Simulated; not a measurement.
# NiO2Ag2, r2SCANh: a self-consistent calculation at fixed positions

Program: an electronic-structure code (development build), plane waves with its own PAW datasets. The cell matches entry 1509682 of the Crystallography Open Database, at 0.978 times its volume per atom.

## Input

Lengths are in Å, energies in eV and positions fractional. Keys for the starting density, mixing and convergence are left out.

```yaml
crystal:
  lattice:
    - [2.50570497, 1.44665652, 0.0]
    - [2.50570497, -1.44665652, 0.0]
    - [1.6704766, 0.0, -7.97107791]
  atoms:
    - { symbol: Ni, position: [0.0, 0.0, 0.0], spin: 2.0 }
    - { symbol: O, position: [0.3894, 0.3894, 0.8733] }
    - { symbol: O, position: [0.6106, 0.6106, 0.1267] }
    - { symbol: Ag, position: [0.7911, 0.7911, 0.64113] }
    - { symbol: Ag, position: [0.2089, 0.2089, 0.35887] }
kpoints:
  mp_grid: { grid: [4, 4, 1], shift: [0, 0, 0] }
magnetization:
  spin_polarized: true
scf:
  occupations: { method: fermi_dirac, width: 0.0551 }
hamiltonian:
  pseudopotentials: { kind: paw }
  xc: r2scanh
basis:
  ecutwfc: 500
```

## Result

The hybrid ran on the mesh above. Its free energy and density were then corrected to a 7×7×3 mesh, by adding the change that an r2SCAN run showed between the two meshes.

- Free energy: -22186.2162 eV per cell, -4437.2432 eV per atom (its zero depends on the PAW datasets)
- Valence electrons: 68
- k-points at the start of the run: 7
- Spin: collinear
- Total spin moment of the cell: about 1.1 μB

Electrons near each atom are the smooth valence density's integral over a sphere (radii in Å: Ni 1.38, O 0.95, Ag 1.40). The spheres may overlap, only waves up to 11 Å⁻¹ are summed, and the values aren't ionic charges. The spin moments are the program's own, from other spheres that don't overlap.

| Atom | Electrons | Spin moment, μB |
|---|---|---|
| Ni 1 | 18.42 | 1.15 |
| O 2 | 5.70 | -0.07 |
| O 3 | 5.70 | -0.07 |
| Ag 4 | 18.08 | 0.00 |
| Ag 5 | 18.08 | 0.00 |

Long-wave Fourier components of the smooth valence density, as the integral over the cell of the density times exp(-iG·r), in electrons:

| h k l | d, Å | Re | Im |
|---|---|---|---|
| 0 0 1 | 7.971 | 2.70 | 0.00 |
| 0 0 2 | 3.986 | 8.92 | 0.00 |
| 0 0 3 | 2.657 | 26.9 | 0.00 |
| 1 1 1 | 2.492 | 11.4 | 0.00 |
| 0 1 0 | 2.492 | 11.8 | 0.00 |
| 1 0 0 | 2.492 | 11.8 | 0.00 |
| 1 1 0 | 2.452 | -5.11 | 0.00 |
| 0 1 1 | 2.452 | -7.95 | 0.00 |
| 1 0 1 | 2.452 | -7.95 | 0.00 |
| 1 1 2 | 2.311 | 17.7 | 0.00 |
| 0 1 -1 | 2.311 | 16.2 | 0.00 |
| 1 0 -1 | 2.311 | 16.2 | 0.00 |
| 1 1 -1 | 2.220 | 34.9 | 0.00 |
| 0 1 2 | 2.220 | 33.1 | 0.00 |

This state isn't known to be the ground state. The atoms' spin moments are those before the correction to the finer mesh.
